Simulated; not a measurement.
# O4Cu4Cs4, PBE +U: a self-consistent calculation at fixed positions

Program: an electronic-structure code (development build), plane waves with its own PAW datasets. The cell matches entry 1536958 of the Crystallography Open Database, at 0.994 times its volume per atom.

## Input

Lengths are in Å, energies in eV and positions fractional. Keys for the starting density, mixing and convergence are left out.

```yaml
crystal:
  lattice:
    - [5.8880263, 0.0, 0.0]
    - [0.0, 10.21895462, 0.0]
    - [0.0, 0.0, -5.0765387]
  atoms:
    - { symbol: O, position: [0.0, 0.8739, 0.75] }
    - { symbol: O, position: [0.5, 0.3739, 0.75] }
    - { symbol: O, position: [0.0, 0.1261, 0.25] }
    - { symbol: O, position: [0.5, 0.6261, 0.25] }
    - { symbol: Cu, position: [0.0, 0.0, 0.0] }
    - { symbol: Cu, position: [0.5, 0.5, 0.0] }
    - { symbol: Cu, position: [0.0, 0.0, 0.5] }
    - { symbol: Cu, position: [0.5, 0.5, 0.5] }
    - { symbol: Cs, position: [0.0, 0.3285, 0.75] }
    - { symbol: Cs, position: [0.5, 0.8285, 0.75] }
    - { symbol: Cs, position: [0.0, 0.6715, 0.25] }
    - { symbol: Cs, position: [0.5, 0.1715, 0.25] }
kpoints:
  mp_grid: { grid: [3, 2, 4], shift: [0.0, 0.5, 0.0] }
magnetization:
  spin_polarized: true
scf:
  occupations: { method: fermi_dirac }
hamiltonian:
  pseudopotentials: { kind: paw }
  xc: pbe
  hubbard:
    projectors: all-electron-ortho-atomic
    sites: [{ species: Cu, l: d, u_eff: 2.87 }]
basis:
  ecutwfc: 420
```

## Result

- Free energy: -51453.2653 eV per cell, -4287.7721 eV per atom (its zero depends on the PAW datasets)
- Energy extrapolated to zero smearing: -51453.2651 eV per cell
- Valence electrons: 136
- k-points at the start of the run: 6
- Spin: collinear, with every site's spin moment under 0.01 μB

Electrons near each atom are the smooth valence density's integral over a sphere (radii in Å: O 0.95, Cu 1.40, Cs 1.40). The spheres may overlap, only waves up to 11 Å⁻¹ are summed, and the values aren't ionic charges.

| Atom | Electrons |
|---|---|
| O 1 | 5.66 |
| O 2 | 5.66 |
| O 3 | 5.66 |
| O 4 | 5.66 |
| Cu 5 | 19.32 |
| Cu 6 | 19.32 |
| Cu 7 | 19.32 |
| Cu 8 | 19.32 |
| Cs 9 | 6.71 |
| Cs 10 | 6.71 |
| Cs 11 | 6.71 |
| Cs 12 | 6.71 |

Long-wave Fourier components of the smooth valence density, as its integral over the cell times exp(-iG·r), in electrons:

| h k l | d, Å | Re | Im |
|---|---|---|---|
| 0 2 0 | 5.109 | 55.0 | 0.00 |
| 1 1 0 | 5.102 | 73.3 | 0.00 |
| 1 -1 0 | 5.102 | 73.3 | 0.00 |
| 0 2 1 | 3.601 | -33.9 | 0.00 |
| 0 2 -1 | 3.601 | 33.9 | 0.00 |
| 1 1 1 | 3.599 | 0.19 | 0.00 |
| 1 1 -1 | 3.599 | -0.19 | 0.00 |
| 1 -1 1 | 3.599 | -0.19 | 0.00 |
| 1 -1 -1 | 3.599 | 0.19 | 0.00 |
| 1 3 0 | 2.949 | 56.2 | 0.00 |
| 1 -3 0 | 2.949 | 56.2 | 0.00 |
| 2 0 0 | 2.944 | 86.7 | 0.00 |
| 0 4 0 | 2.555 | 34.6 | 0.00 |
| 2 2 0 | 2.551 | 48.7 | 0.00 |

This state isn't known to be the ground state.
